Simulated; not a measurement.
# N2Nb2, a composed functional: a self-consistent calculation at fixed positions

Program: an electronic-structure code (development build), plane waves with its own PAW datasets. The cell is strained, with displaced atoms. It was generated, and needn't be a real material.

## Input

Lengths are in Å, energies in eV and positions fractional. Keys for the starting density, mixing and convergence are left out.

```yaml
crystal:
  lattice:
    - [2.997888, -0.00412, -0.016019]
    - [-1.502512, 2.657912, 0.011923]
    - [-0.0299, 0.008434, 5.668351]
  atoms:
    - { symbol: "N", position: [0.980747, 0.958325, 0.004392] }
    - { symbol: "N", position: [0.028248, 0.046339, 0.487858] }
    - { symbol: Nb, position: [0.34167, 0.711118, 0.269975], spin: 1.0 }
    - { symbol: Nb, position: [0.692962, 0.306583, 0.744475], spin: 1.0 }
kpoints:
  mp_grid: { grid: [4, 4, 2], shift: [0, 0, 0] }
magnetization:
  spin_polarized: true
scf:
  occupations: { method: fermi_dirac }
hamiltonian:
  pseudopotentials: { kind: paw }
  xc:
    exchange: pbe
    correlation: pbe
    exx: { coeff: 0.194, omega: 0.288 }
basis:
  ecutwfc: 420
```

## Result

The hybrid ran on the mesh above. Its free energy and density were then corrected to a 7×7×3 mesh, by adding the change that a PBE run showed between the two meshes.

- Free energy: -9879.5779 eV per cell, -2469.8945 eV per atom (its zero depends on the PAW datasets)
- Valence electrons: 36
- k-points at the start of the run: 20
- Spin: collinear, with every site's spin moment under 0.01 μB

Electrons near each atom are the smooth valence density's integral over a sphere (radii in Å: N 1.02, Nb 1.40). The spheres may overlap, only waves up to 11 Å⁻¹ are summed, and the values aren't ionic charges.

| Atom | Electrons |
|---|---|
| N 1 | 4.94 |
| N 2 | 5.10 |
| Nb 3 | 11.67 |
| Nb 4 | 11.50 |

Long-wave Fourier components of the smooth valence density, as its integral over the cell times exp(-iG·r), in electrons:

| h k l | d, Å | Re | Im |
|---|---|---|---|
| 0 0 1 | 5.668 | -1.65 | -0.39 |
| 0 0 2 | 2.834 | -6.11 | 1.48 |
| 0 1 0 | 2.656 | 2.43 | 0.13 |
| 1 -1 0 | 2.614 | -2.23 | 0.38 |
| 1 0 0 | 2.608 | 0.82 | 0.37 |
| 0 1 1 | 2.408 | 9.75 | 0.24 |
| 0 1 -1 | 2.402 | -9.25 | 1.88 |
| 1 -1 -1 | 2.383 | -6.21 | -0.39 |
| 1 0 -1 | 2.376 | 9.12 | 0.53 |
| 1 -1 1 | 2.364 | 7.22 | -1.71 |
| 1 0 1 | 2.362 | -8.20 | 1.83 |
| 0 1 2 | 1.941 | 4.85 | -0.08 |
| 0 1 -2 | 1.935 | 6.73 | -0.09 |
| 1 -1 -2 | 1.932 | 9.53 | -0.05 |

This state isn't known to be the ground state.
